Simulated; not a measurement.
# Sr2BiSbO6, a composed functional: a self-consistent calculation at fixed positions

Program: an electronic-structure code (development build), plane waves with its own PAW datasets. The cell is a known structure type with other elements put in, at an estimated volume. It was generated, and needn't be a real material.

## Input

Lengths are in Å, energies in eV and positions fractional. Keys for the starting density, mixing and convergence are left out.

```yaml
crystal:
  lattice:
    - [-4.242507, 4.242527, 0.0]
    - [4.242507, 0.0, 4.242527]
    - [4.242507, 4.242527, 0.0]
  atoms:
    - { symbol: Sr, position: [0.25, 0.5, 0.25] }
    - { symbol: Sr, position: [0.75, 0.5, 0.75] }
    - { symbol: Bi, position: [0.0, 0.0, 0.0] }
    - { symbol: Sb, position: [0.5, 0.0, 0.5] }
    - { symbol: O, position: [0.73129, 0.0, 0.26871] }
    - { symbol: O, position: [0.26871, 0.0, 0.26871] }
    - { symbol: O, position: [0.26871, 0.0, 0.73129] }
    - { symbol: O, position: [0.73129, 0.0, 0.73129] }
    - { symbol: O, position: [0.26871, 0.53742, 0.73129] }
    - { symbol: O, position: [0.73129, 0.46258, 0.26871] }
kpoints:
  mp_grid: { grid: [2, 3, 2], shift: [0, 0, 0] }
magnetization:
  spin_polarized: false
scf:
  occupations: { method: fermi_dirac }
hamiltonian:
  pseudopotentials: { kind: paw }
  xc: { exchange: pbe, correlation: pbe, exx: { coeff: 0.399 } }
basis:
  ecutwfc: 420
```

## Result

The hybrid ran on the mesh above. Its free energy and density were then corrected to a 4×4×4 mesh, by adding the change that a PBE run showed between the two meshes.

- Free energy: -29391.4338 eV per cell, -2939.1434 eV per atom (its zero depends on the PAW datasets)
- Valence electrons: 86
- k-points at the start of the run: 6
- Spin: not polarised

Electrons near each atom are the smooth valence density's integral over a sphere (radii in Å: Sr 1.40, Bi 1.40, Sb 1.40, O 0.95). The spheres may overlap, only waves up to 11 Å⁻¹ are summed, and the values aren't ionic charges.

| Atom | Electrons |
|---|---|
| Sr 1 | 7.88 |
| Sr 2 | 7.88 |
| Bi 3 | 12.71 |
| Sb 4 | 14.11 |
| O 5 | 5.77 |
| O 6 | 5.77 |
| O 7 | 5.77 |
| O 8 | 5.77 |
| O 9 | 5.77 |
| O 10 | 5.77 |

Long-wave Fourier components of the smooth valence density, as the integral over the cell of the density times exp(-iG·r), in electrons:

| h k l | d, Å | Re | Im |
|---|---|---|---|
| 0 0 1 | 4.899 | -4.31 | 0.00 |
| 0 1 1 | 4.899 | -4.31 | 0.00 |
| 1 0 0 | 4.899 | -4.31 | 0.00 |
| 1 -1 0 | 4.899 | -4.31 | 0.00 |
| 0 1 0 | 4.242 | 19.6 | 0.00 |
| 1 0 1 | 4.242 | 19.6 | 0.00 |
| 1 -1 -1 | 4.242 | 19.6 | 0.00 |
| 0 1 2 | 3.000 | 17.0 | 0.00 |
| 1 0 -1 | 3.000 | 17.0 | 0.00 |
| 1 1 1 | 3.000 | 17.0 | 0.00 |
| 1 -2 -1 | 3.000 | 17.0 | 0.00 |
| 1 -1 1 | 3.000 | 17.0 | 0.00 |
| 2 -1 0 | 3.000 | 17.0 | 0.00 |
| 0 1 -1 | 2.558 | -0.14 | 0.00 |

This state isn't known to be the ground state.
